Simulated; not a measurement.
# Ba2Mg4Li4Ge4C2H4Cl2F2, r2SCAN: a self-consistent calculation at fixed positions

Program: an electronic-structure code (development build), plane waves with its own PAW datasets. The cell is a stack of two films. It was generated, and needn't be a real material.

## Input

Lengths are in Å, energies in eV and positions fractional. Keys for the starting density, mixing and convergence are left out.

```yaml
crystal:
  lattice:
    - [4.466511, 0.071273, 0.089799]
    - [1.025263, -9.103288, 0.111264]
    - [0.251384, -0.116612, 12.200928]
  atoms:
    - { symbol: Ba, position: [0.071365, 0.001935, 0.104703] }
    - { symbol: Ba, position: [0.60472, 0.934316, 0.434651] }
    - { symbol: Mg, position: [0.904735, 0.406826, 0.151614] }
    - { symbol: Mg, position: [0.434014, 0.334043, 0.478421] }
    - { symbol: Mg, position: [0.295161, 0.608301, 0.068143] }
    - { symbol: Mg, position: [0.82088, 0.531271, 0.39218] }
    - { symbol: Li, position: [0.261217, 0.673923, 0.292155] }
    - { symbol: Li, position: [0.793239, 0.597622, 0.617084] }
    - { symbol: Li, position: [0.45745, 0.259817, 0.256052] }
    - { symbol: Li, position: [0.988958, 0.19569, 0.570439] }
    - { symbol: Ge, position: [0.732091, 0.711706, 0.183743] }
    - { symbol: Ge, position: [0.284673, 0.646217, 0.512868] }
    - { symbol: Ge, position: [0.445542, 0.290067, 0.033463] }
    - { symbol: Ge, position: [0.995259, 0.226388, 0.354729] }
    - { symbol: C, position: [0.871567, 0.448824, 0.835075] }
    - { symbol: C, position: [0.380346, 0.106498, 0.803914] }
    - { symbol: H, position: [0.61123, 0.443843, 0.803326] }
    - { symbol: H, position: [0.129565, 0.096179, 0.829733] }
    - { symbol: H, position: [0.915691, 0.411078, 0.908795] }
    - { symbol: H, position: [0.416157, 0.139466, 0.721457] }
    - { symbol: Cl, position: [0.001595, 0.63051, 0.828674] }
    - { symbol: Cl, position: [0.504706, 0.924096, 0.810806] }
    - { symbol: F, position: [0.052791, 0.373514, 0.760458] }
    - { symbol: F, position: [0.542892, 0.185707, 0.877534] }
kpoints:
  mp_grid: { grid: [4, 2, 2], shift: [0.5, 0.5, 0.0] }
magnetization:
  spin_polarized: false
scf:
  occupations: { method: cold, width: 0.0116 }
  lower_state_search: "off"
hamiltonian:
  pseudopotentials: { kind: paw }
  xc: r2scan
basis:
  ecutwfc: 500
```

## Result

- Free energy: -42020.6695 eV per cell, -1750.8612 eV per atom (its zero depends on the PAW datasets)
- Energy extrapolated to zero smearing: -42020.6698 eV per cell
- Valence electrons: 168
- k-points at the start of the run: 8
- Spin: not polarised

Electrons near each atom are the smooth valence density's integral over a sphere (radii in Å: Ba 1.40, Mg 1.40, Li 1.40, Ge 1.40, C 1.06, H 0.66, Cl 1.28, F 0.96). The spheres may overlap, only waves up to 11 Å⁻¹ are summed, and the values aren't ionic charges.

| Atom | Electrons |
|---|---|
| Ba 1 | 7.35 |
| Ba 2 | 7.35 |
| Mg 3 | 8.89 |
| Mg 4 | 8.90 |
| Mg 5 | 8.82 |
| Mg 6 | 8.89 |
| Li 7 | 2.81 |
| Li 8 | 2.60 |
| Li 9 | 2.83 |
| Li 10 | 2.52 |
| Ge 11 | 12.94 |
| Ge 12 | 12.90 |
| Ge 13 | 12.84 |
| Ge 14 | 12.95 |
| C 15 | 4.76 |
| C 16 | 4.62 |
| H 17 | 0.71 |
| H 18 | 0.80 |
| H 19 | 1.05 |
| H 20 | 0.93 |
| Cl 21 | 6.33 |
| Cl 22 | 6.44 |
| F 23 | 6.88 |
| F 24 | 6.82 |

Long-wave Fourier components of the smooth valence density, as its integral over the cell times exp(-iG·r), in electrons:

| h k l | d, Å | Re | Im |
|---|---|---|---|
| 0 0 1 | 12.192 | 3.11 | -22.4 |
| 0 1 0 | 9.117 | -30.1 | -15.0 |
| 0 1 1 | 7.373 | 8.08 | 0.68 |
| 0 1 -1 | 7.232 | -0.32 | -14.4 |
| 0 0 2 | 6.096 | 10.2 | 9.98 |
| 0 1 2 | 5.115 | 10.6 | 4.22 |
| 0 1 -2 | 5.021 | -25.8 | -11.6 |
| 0 2 0 | 4.559 | -19.3 | -12.7 |
| 1 0 0 | 4.444 | -1.90 | -2.28 |
| 0 2 1 | 4.298 | -2.99 | 19.2 |
| 0 2 -1 | 4.242 | 2.11 | -8.25 |
| 1 0 1 | 4.228 | 6.60 | -7.69 |
| 1 1 0 | 4.154 | -17.7 | -1.14 |
| 1 0 -1 | 4.125 | -18.0 | 9.35 |

This state isn't known to be the ground state.
